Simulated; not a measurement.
# O7Mg2P2, PBE: a self-consistent calculation at fixed positions

Program: an electronic-structure code (development build), plane waves with its own PAW datasets. The cell is a slab in vacuum. It was generated, and needn't be a real material.

## Input

Lengths are in Å, energies in eV and positions fractional. Keys for the starting density, mixing and convergence are left out.

```yaml
crystal:
  lattice:
    - [5.204734, 0.0, 0.0]
    - [0.531736, -4.527313, 0.0]
    - [0.0, 0.0, 13.193155]
  atoms:
    - { symbol: O, position: [0.756196, 0.208578, 0.323161] }
    - { symbol: O, position: [0.133447, 0.507153, 0.355846] }
    - { symbol: O, position: [0.785361, 0.835873, 0.176479] }
    - { symbol: O, position: [0.376146, 0.903718, 0.293724] }
    - { symbol: O, position: [0.018522, 0.327345, 0.090457] }
    - { symbol: Mg, position: [0.157965, 0.633798, 0.207632] }
    - { symbol: Mg, position: [0.644896, 0.542456, 0.060849] }
    - { symbol: P, position: [0.182363, 0.113673, 0.024715] }
    - { symbol: P, position: [0.597337, 0.045444, 0.239645] }
    - { symbol: O, position: [0.320771, 0.837574, 0.096527] }
    - { symbol: O, position: [0.468229, 0.3319, 0.16948] }
kpoints:
  mp_grid: { grid: [4, 4, 1], shift: [0.5, 0.5, 0.0] }
magnetization:
  spin_polarized: false
scf:
  occupations: { method: fermi_dirac }
  lower_state_search: "off"
hamiltonian:
  pseudopotentials: { kind: paw }
  xc: pbe
basis:
  ecutwfc: 420
```

## Result

- Free energy: -9328.7873 eV per cell, -848.0716 eV per atom (its zero depends on the PAW datasets)
- Energy extrapolated to zero smearing: -9328.6373 eV per cell
- Valence electrons: 72
- k-points at the start of the run: 8
- Spin: not polarised

Electrons near each atom are the smooth valence density's integral over a sphere (radii in Å: O 0.95, Mg 1.40, P 1.39). The spheres may overlap, only waves up to 11 Å⁻¹ are summed, and the values aren't ionic charges.

| Atom | Electrons |
|---|---|
| O 1 | 5.59 |
| O 2 | 5.19 |
| O 3 | 5.92 |
| O 4 | 5.77 |
| O 5 | 5.90 |
| Mg 6 | 9.60 |
| Mg 7 | 9.16 |
| P 8 | 6.46 |
| P 9 | 8.72 |
| O 10 | 5.79 |
| O 11 | 5.82 |

Long-wave Fourier components of the smooth valence density, as the integral over the cell of the density times exp(-iG·r), in electrons:

| h k l | d, Å | Re | Im |
|---|---|---|---|
| 0 0 1 | 13.193 | 23.6 | -51.2 |
| 0 0 2 | 6.597 | -13.1 | -19.3 |
| 1 0 0 | 5.169 | -2.98 | -5.54 |
| 1 0 1 | 4.813 | -7.21 | 2.34 |
| 1 0 -1 | 4.813 | 1.09 | -2.91 |
| 0 1 0 | 4.527 | -7.31 | 3.32 |
| 0 0 3 | 4.398 | 0.56 | -7.12 |
| 0 1 1 | 4.282 | -0.46 | 6.02 |
| 0 1 -1 | 4.282 | -8.91 | -1.07 |
| 1 0 2 | 4.069 | 1.84 | 6.33 |
| 1 0 -2 | 4.069 | 1.25 | -0.80 |
| 0 1 2 | 3.733 | 1.04 | 0.57 |
| 0 1 -2 | 3.733 | -10.4 | -9.86 |
| 1 1 0 | 3.622 | 1.57 | -0.25 |

This state isn't known to be the ground state.
